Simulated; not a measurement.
# BaMnO3, a composed functional: a self-consistent calculation at fixed positions

Program: an electronic-structure code (development build), plane waves with its own PAW datasets. The cell is a known structure type with other elements put in, at an estimated volume. It was generated, and needn't be a real material.

## Input

Lengths are in Å, energies in eV and positions fractional. Keys for the starting density, mixing and convergence are left out.

```yaml
crystal:
  lattice:
    - [-3.91900135, 0.0, 0.0]
    - [0.0, -2.79180095, 2.80168972]
    - [0.0, 2.79180095, 2.80168972]
  atoms:
    - { symbol: Ba, position: [0.0, 0.0, 0.0], spin: 0.0 }
    - { symbol: Mn, position: [0.5, 0.517, 0.517], spin: 4.5 }
    - { symbol: O, position: [0.0, 0.489, 0.489], spin: 0.0 }
    - { symbol: O, position: [0.5, 0.99233, 0.50453], spin: 0.0 }
    - { symbol: O, position: [0.5, 0.50453, 0.99233], spin: 0.0 }
kpoints:
  mp_grid: { grid: [5, 5, 5], shift: [0, 0, 0] }
magnetization:
  spin_polarized: true
scf:
  occupations: { method: fermi_dirac, width: 0.0119 }
hamiltonian:
  pseudopotentials: { kind: paw }
  xc:
    exchange: pbe
    correlation: pbe
    exx: { coeff: 0.495, omega: 0.326 }
basis:
  ecutwfc: 420
```

## Result

- Free energy: -11560.4643 eV per cell, -2312.0929 eV per atom (its zero depends on the PAW datasets)
- Energy extrapolated to zero smearing: -11560.4643 eV per cell
- Valence electrons: 43
- k-points at the start of the run: 27
- Spin: collinear
- Total spin moment of the cell: about 3.0 μB

Electrons near each atom are the smooth valence density's integral over a sphere (radii in Å: Ba 1.40, Mn 1.40, O 0.95). The spheres may overlap, only waves up to 11 Å⁻¹ are summed, and the values aren't ionic charges. The spin moments are the program's own, from other spheres that don't overlap.

| Atom | Electrons | Spin moment, μB |
|---|---|---|
| Ba 1 | 7.44 | 0.01 |
| Mn 2 | 15.08 | 3.08 |
| O 3 | 5.74 | -0.14 |
| O 4 | 5.74 | -0.17 |
| O 5 | 5.74 | -0.17 |

Long-wave Fourier components of the smooth valence density, as the integral over the cell of the density times exp(-iG·r), in electrons:

| h k l | d, Å | Re | Im |
|---|---|---|---|
| 0 1 0 | 3.955 | -11.4 | 1.29 |
| 0 0 1 | 3.955 | -11.4 | 1.29 |
| 1 0 0 | 3.919 | -11.5 | 0.00 |
| 0 1 1 | 2.802 | 8.06 | -1.68 |
| 0 1 -1 | 2.792 | 8.29 | 0.00 |
| 1 1 0 | 2.784 | 8.19 | -1.69 |
| 1 -1 0 | 2.784 | 8.19 | 1.69 |
| 1 0 1 | 2.784 | 8.19 | -1.69 |
| 1 0 -1 | 2.784 | 8.19 | 1.69 |
| 1 1 1 | 2.279 | 4.27 | 2.47 |
| 1 -1 -1 | 2.279 | 4.27 | -2.47 |
| 1 1 -1 | 2.274 | 4.08 | 0.00 |
| 1 -1 1 | 2.274 | 4.08 | 0.00 |
| 0 2 0 | 1.978 | 16.9 | -1.02 |

This state isn't known to be the ground state.
